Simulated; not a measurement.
# NiSnF6, a composed functional: a self-consistent calculation at fixed positions

Program: an electronic-structure code (development build), plane waves with its own PAW datasets. The cell matches entry 1537436 of the Crystallography Open Database, at 1.010 times its volume per atom.

## Input

Lengths are in Å, energies in eV and positions fractional. Keys for the starting density, mixing and convergence are left out.

```yaml
crystal:
  lattice:
    - [2.584486, 4.476458, 0.0]
    - [-2.584486, 4.476458, 0.0]
    - [-2.584486, 1.492149, 4.602782]
  atoms:
    - { symbol: Ni, position: [0.5, 0.0, 0.5] }
    - { symbol: Sn, position: [0.0, 0.0, 0.0] }
    - { symbol: F, position: [0.421, 0.56, 0.249] }
    - { symbol: F, position: [0.019, 0.172, 0.249] }
    - { symbol: F, position: [0.809, 0.77, 0.249] }
    - { symbol: F, position: [0.579, 0.44, 0.751] }
    - { symbol: F, position: [0.981, 0.828, 0.751] }
    - { symbol: F, position: [0.191, 0.23, 0.751] }
kpoints:
  mp_grid: { grid: [3, 3, 2], shift: [0, 0, 0] }
magnetization:
  spin_polarized: false
scf:
  occupations: { method: gaussian, width: 0.0467 }
hamiltonian:
  pseudopotentials: { kind: paw }
  xc: { exchange: pbe, correlation: pbe, exx: { coeff: 0.074 } }
basis:
  ecutwfc: 420
```

## Result

The hybrid ran on the mesh above. Its free energy and density were then corrected to a 4×5×4 mesh, by adding the change that a PBE run showed between the two meshes.

- Free energy: -16711.4057 eV per cell, -2088.9257 eV per atom (its zero depends on the PAW datasets)
- Valence electrons: 74
- k-points at the start of the run: 10
- Spin: not polarised

Electrons near each atom are the smooth valence density's integral over a sphere (radii in Å: Ni 1.38, Sn 1.40, F 0.96). The spheres may overlap, only waves up to 11 Å⁻¹ are summed, and the values aren't ionic charges.

| Atom | Electrons |
|---|---|
| Ni 1 | 16.53 |
| Sn 2 | 12.94 |
| F 3 | 6.70 |
| F 4 | 6.70 |
| F 5 | 6.70 |
| F 6 | 6.70 |
| F 7 | 6.70 |
| F 8 | 6.70 |

Long-wave Fourier components of the smooth valence density, as its integral over the cell times exp(-iG·r), in electrons:

| h k l | d, Å | Re | Im |
|---|---|---|---|
| 0 0 1 | 4.603 | -4.77 | 0.00 |
| 0 1 1 | 4.258 | 0.87 | 0.00 |
| 1 0 0 | 4.258 | 0.87 | 0.00 |
| 1 1 0 | 4.258 | 0.87 | 0.00 |
| 1 1 1 | 3.756 | 19.8 | 0.00 |
| 0 1 0 | 3.756 | 19.8 | 0.00 |
| 1 0 -1 | 3.756 | 19.8 | 0.00 |
| 0 1 2 | 2.734 | 23.7 | 0.00 |
| 1 0 1 | 2.734 | 23.7 | 0.00 |
| 1 1 -1 | 2.734 | 23.7 | 0.00 |
| 1 2 1 | 2.584 | 6.27 | 0.00 |
| 1 -1 -1 | 2.584 | 6.27 | 0.00 |
| 2 1 0 | 2.584 | 6.27 | 0.00 |
| 1 1 2 | 2.350 | -9.87 | 0.00 |

This state isn't known to be the ground state.
